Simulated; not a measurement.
# N4P2Li2, PBE: a self-consistent calculation at fixed positions

Program: an electronic-structure code (development build), plane waves with its own PAW datasets. The cell is strained, with displaced atoms. It was generated, and needn't be a real material.

## Input

Lengths are in Å, energies in eV and positions fractional. Keys for the starting density, mixing and convergence are left out.

```yaml
crystal:
  lattice:
    - [0.023713, 4.510599, 0.036317]
    - [4.502301, 0.023713, -0.010384]
    - [2.271085, 2.238904, -3.449476]
  atoms:
    - { symbol: "N", position: [0.30242, 0.237218, 0.830178] }
    - { symbol: "N", position: [0.701888, 0.106374, 0.255289] }
    - { symbol: "N", position: [0.870496, 0.990831, 0.754012] }
    - { symbol: "N", position: [0.066321, 0.655434, 0.175248] }
    - { symbol: P, position: [0.953635, 0.950684, 0.083328] }
    - { symbol: P, position: [0.764972, 0.233705, 0.5112] }
    - { symbol: Li, position: [0.486426, 0.472443, 0.023199] }
    - { symbol: Li, position: [0.261171, 0.78615, 0.503517] }
kpoints:
  mp_grid: { grid: [5, 5, 5], shift: [0.0, 0.0, 0.0] }
magnetization:
  spin_polarized: false
scf:
  occupations: { method: fermi_dirac }
  lower_state_search: "off"
hamiltonian:
  pseudopotentials: { kind: paw }
  xc: pbe
basis:
  ecutwfc: 420
```

## Result

- Free energy: -3456.3341 eV per cell, -432.0418 eV per atom (its zero depends on the PAW datasets)
- Energy extrapolated to zero smearing: -3456.3341 eV per cell
- Valence electrons: 36
- k-points at the start of the run: 63
- Spin: not polarised

Electrons near each atom are the smooth valence density's integral over a sphere (radii in Å: N 1.02, P 1.39, Li 1.40). The spheres may overlap, only waves up to 11 Å⁻¹ are summed, and the values aren't ionic charges.

| Atom | Electrons |
|---|---|
| N 1 | 5.30 |
| N 2 | 5.59 |
| N 3 | 5.63 |
| N 4 | 5.63 |
| P 5 | 10.00 |
| P 6 | 7.56 |
| Li 7 | 3.37 |
| Li 8 | 3.35 |

Long-wave Fourier components of the smooth valence density, as the integral over the cell of the density times exp(-iG·r), in electrons:

| h k l | d, Å | Re | Im |
|---|---|---|---|
| 1 0 0 | 3.807 | 4.28 | 2.01 |
| 0 1 1 | 3.783 | 2.57 | 2.55 |
| 0 1 0 | 3.766 | 6.28 | -2.94 |
| 1 0 1 | 3.751 | 3.98 | -3.76 |
| 0 0 1 | 3.462 | 3.38 | -1.12 |
| 1 1 1 | 3.203 | 1.16 | 1.66 |
| 1 -1 0 | 3.170 | -0.01 | 1.10 |
| 1 1 0 | 2.361 | 4.31 | 8.78 |
| 1 -1 -1 | 2.355 | 5.95 | -9.35 |
| 1 1 2 | 2.342 | 5.01 | -9.67 |
| 1 -1 1 | 2.321 | 4.00 | 6.50 |
| 2 0 1 | 2.255 | -2.80 | -1.83 |
| 0 2 1 | 2.251 | -2.05 | -0.78 |
| 1 0 -1 | 2.068 | -2.01 | -0.15 |

This state isn't known to be the ground state.
